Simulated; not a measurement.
# CaIn3, PBE: a self-consistent calculation at fixed positions

Program: an electronic-structure code (development build), plane waves with its own PAW datasets. The cell is a known structure type with other elements put in, then strained and with its atoms displaced. It was generated, and needn't be a real material.

## Input

Lengths are in Å, energies in eV and positions fractional. Keys for the starting density, mixing and convergence are left out.

```yaml
crystal:
  lattice:
    - [4.777083, -0.01113, -0.069246]
    - [-0.01113, 4.746499, -0.054043]
    - [-0.069246, -0.054043, 4.741243]
  atoms:
    - { symbol: Ca, position: [0.98905, 0.006866, 0.981961] }
    - { symbol: In, position: [0.982961, 0.493068, 0.467654] }
    - { symbol: In, position: [0.489482, 0.001446, 0.512412] }
    - { symbol: In, position: [0.506434, 0.517404, 0.030351] }
kpoints:
  mp_grid: { grid: [4, 4, 4], shift: [0.5, 0.5, 0.5] }
magnetization:
  spin_polarized: false
scf:
  occupations: { method: cold, width: 0.259 }
  lower_state_search: "off"
hamiltonian:
  pseudopotentials: { kind: paw }
  xc: pbe
basis:
  ecutwfc: 420
```

## Result

- Free energy: -18611.5418 eV per cell, -4652.8855 eV per atom (its zero depends on the PAW datasets)
- Energy extrapolated to zero smearing: -18611.5341 eV per cell
- Valence electrons: 49
- k-points at the start of the run: 32
- Spin: not polarised

Electrons near each atom are the smooth valence density's integral over a sphere (radii in Å: Ca 1.40, In 1.40). The spheres may overlap, only waves up to 11 Å⁻¹ are summed, and the values aren't ionic charges.

| Atom | Electrons |
|---|---|
| Ca 1 | 8.47 |
| In 2 | 11.41 |
| In 3 | 11.40 |
| In 4 | 11.41 |

Long-wave Fourier components of the smooth valence density, as its integral over the cell times exp(-iG·r), in electrons:

| h k l | d, Å | Re | Im |
|---|---|---|---|
| 1 0 0 | 4.776 | -2.66 | 1.35 |
| 0 1 0 | 4.745 | -2.56 | 0.25 |
| 0 0 1 | 4.739 | -2.61 | -2.32 |
| 1 0 -1 | 3.414 | -2.21 | 0.51 |
| 0 1 -1 | 3.392 | -2.37 | -3.54 |
| 1 -1 0 | 3.375 | -2.25 | 0.11 |
| 1 1 0 | 3.357 | -2.21 | -2.80 |
| 1 0 1 | 3.316 | -1.69 | 0.36 |
| 0 1 1 | 3.316 | -2.06 | 5.58 |
| 1 1 -1 | 2.788 | 26.2 | 0.41 |
| 1 -1 -1 | 2.755 | 25.6 | 1.87 |
| 1 -1 1 | 2.743 | 25.4 | 2.10 |
| 1 1 1 | 2.693 | 24.5 | 0.63 |
| 2 0 0 | 2.388 | 22.1 | 2.19 |

This state isn't known to be the ground state.
